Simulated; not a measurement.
# PbOSr3, r2SCAN: a self-consistent calculation at fixed positions

Program: an electronic-structure code (development build), plane waves with its own PAW datasets. The cell is disordered. It was generated, and needn't be a real material.

## Input

Lengths are in Å, energies in eV and positions fractional. Keys for the starting density, mixing and convergence are left out.

```yaml
crystal:
  lattice:
    - [5.302492, -0.045264, -0.648187]
    - [-0.460224, 5.338662, -0.432793]
    - [-0.172331, 0.736211, 5.236085]
  atoms:
    - { symbol: Pb, position: [0.532494, 0.987381, 0.97017] }
    - { symbol: O, position: [0.883897, 0.919207, 0.739276] }
    - { symbol: Sr, position: [0.036785, 0.398683, 0.829353] }
    - { symbol: Sr, position: [0.043786, 0.819313, 0.301899] }
    - { symbol: Sr, position: [0.46835, 0.340333, 0.412315] }
kpoints:
  mp_grid: { grid: [4, 4, 4], shift: [0.0, 0.0, 0.5] }
magnetization:
  spin_polarized: false
scf:
  occupations: { method: fermi_dirac, width: 0.0174 }
  lower_state_search: "off"
hamiltonian:
  pseudopotentials: { kind: paw }
  xc: r2scan
basis:
  ecutwfc: 500
```

## Result

- Free energy: -23155.0400 eV per cell, -4631.0080 eV per atom (its zero depends on the PAW datasets)
- Energy extrapolated to zero smearing: -23155.0390 eV per cell
- Valence electrons: 50
- k-points at the start of the run: 32
- Spin: not polarised

Electrons near each atom are the smooth valence density's integral over a sphere (radii in Å: Pb 1.40, O 0.95, Sr 1.40). The spheres may overlap, only waves up to 11 Å⁻¹ are summed, and the values aren't ionic charges.

| Atom | Electrons |
|---|---|
| Pb 1 | 12.12 |
| O 2 | 5.50 |
| Sr 3 | 8.05 |
| Sr 4 | 8.07 |
| Sr 5 | 8.08 |

Long-wave Fourier components of the smooth valence density, as the integral over the cell of the density times exp(-iG·r), in electrons:

| h k l | d, Å | Re | Im |
|---|---|---|---|
| 0 1 0 | 5.351 | 9.46 | -0.36 |
| 1 0 0 | 5.264 | 0.20 | 0.90 |
| 0 0 1 | 5.221 | 5.57 | 3.29 |
| 1 0 -1 | 4.019 | 1.04 | -2.30 |
| 1 -1 0 | 3.902 | -2.87 | -1.71 |
| 0 1 1 | 3.832 | 11.2 | 2.83 |
| 0 1 -1 | 3.648 | 5.50 | -0.20 |
| 1 1 0 | 3.619 | -6.72 | 13.0 |
| 1 0 1 | 3.458 | -7.65 | 6.67 |
| 1 -1 -1 | 3.372 | -1.54 | 11.2 |
| 1 1 -1 | 3.076 | -14.8 | 2.27 |
| 1 -1 1 | 2.927 | -21.3 | 5.93 |
| 1 1 1 | 2.882 | -8.64 | -11.7 |
| 0 2 0 | 2.675 | 5.39 | 15.1 |

This state isn't known to be the ground state.
